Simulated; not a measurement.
# MoO2I, PBE: a self-consistent calculation at fixed positions

Program: an electronic-structure code (development build), plane waves with its own PAW datasets. The system is an isolated atom, molecule or cluster in a periodic box.

## Input

Lengths are in Å, energies in eV and positions fractional. Keys for the starting density, mixing and convergence are left out.

```yaml
crystal:
  lattice:
    - [13.911039, 0.0, 0.0]
    - [0.0, 12.74554, 0.0]
    - [0.0, 0.0, 14.179048]
  atoms:
    - { symbol: Mo, position: [0.519366049, 0.474450613, 0.539445873] }
    - { symbol: O, position: [0.621632422, 0.412966902, 0.628784238] }
    - { symbol: O, position: [0.378367578, 0.468515579, 0.568881958] }
    - { symbol: I, position: [0.585380996, 0.587033098, 0.371215762] }
kpoints:
  mp_grid: { grid: [1, 1, 1], shift: [0.0, 0.0, 0.0] }
magnetization:
  spin_polarized: false
scf:
  occupations: { method: fermi_dirac }
  lower_state_search: "off"
hamiltonian:
  pseudopotentials: { kind: paw }
  xc: pbe
basis:
  ecutwfc: 420
```

## Result

- Free energy: -13597.8619 eV per cell, -3399.4655 eV per atom (its zero depends on the PAW datasets)
- Energy extrapolated to zero smearing: -13597.7810 eV per cell
- Valence electrons: 43
- k-points at the start of the run: 1
- Spin: not polarised

Electrons near each atom are the smooth valence density's integral over a sphere (radii in Å: Mo 1.40, O 0.95, I 1.40). The spheres may overlap, only waves up to 11 Å⁻¹ are summed, and the values aren't ionic charges.

| Atom | Electrons |
|---|---|
| Mo 1 | 12.17 |
| O 2 | 5.33 |
| O 3 | 5.36 |
| I 4 | 14.98 |

Long-wave Fourier components of the smooth valence density, as its integral over the cell times exp(-iG·r), in electrons:

| h k l | d, Å | Re | Im |
|---|---|---|---|
| 0 0 1 | 14.179 | -33.9 | -1.71 |
| 1 0 0 | 13.911 | -36.0 | 10.0 |
| 0 1 0 | 12.745 | -38.1 | 2.07 |
| 1 0 1 | 9.930 | 32.9 | -4.32 |
| 1 0 -1 | 9.930 | 24.4 | -8.19 |
| 0 1 1 | 9.479 | 39.7 | 0.05 |
| 0 1 -1 | 9.479 | 21.1 | -1.22 |
| 1 1 0 | 9.398 | 29.4 | -9.98 |
| 1 -1 0 | 9.398 | 34.6 | -5.92 |
| 1 1 1 | 7.833 | -35.1 | 8.83 |
| 1 1 -1 | 7.833 | -12.7 | 2.25 |
| 1 -1 1 | 7.833 | -23.8 | -0.96 |
| 1 -1 -1 | 7.833 | -31.4 | 9.40 |
| 0 0 2 | 7.090 | 13.3 | -0.69 |

This state isn't known to be the ground state.
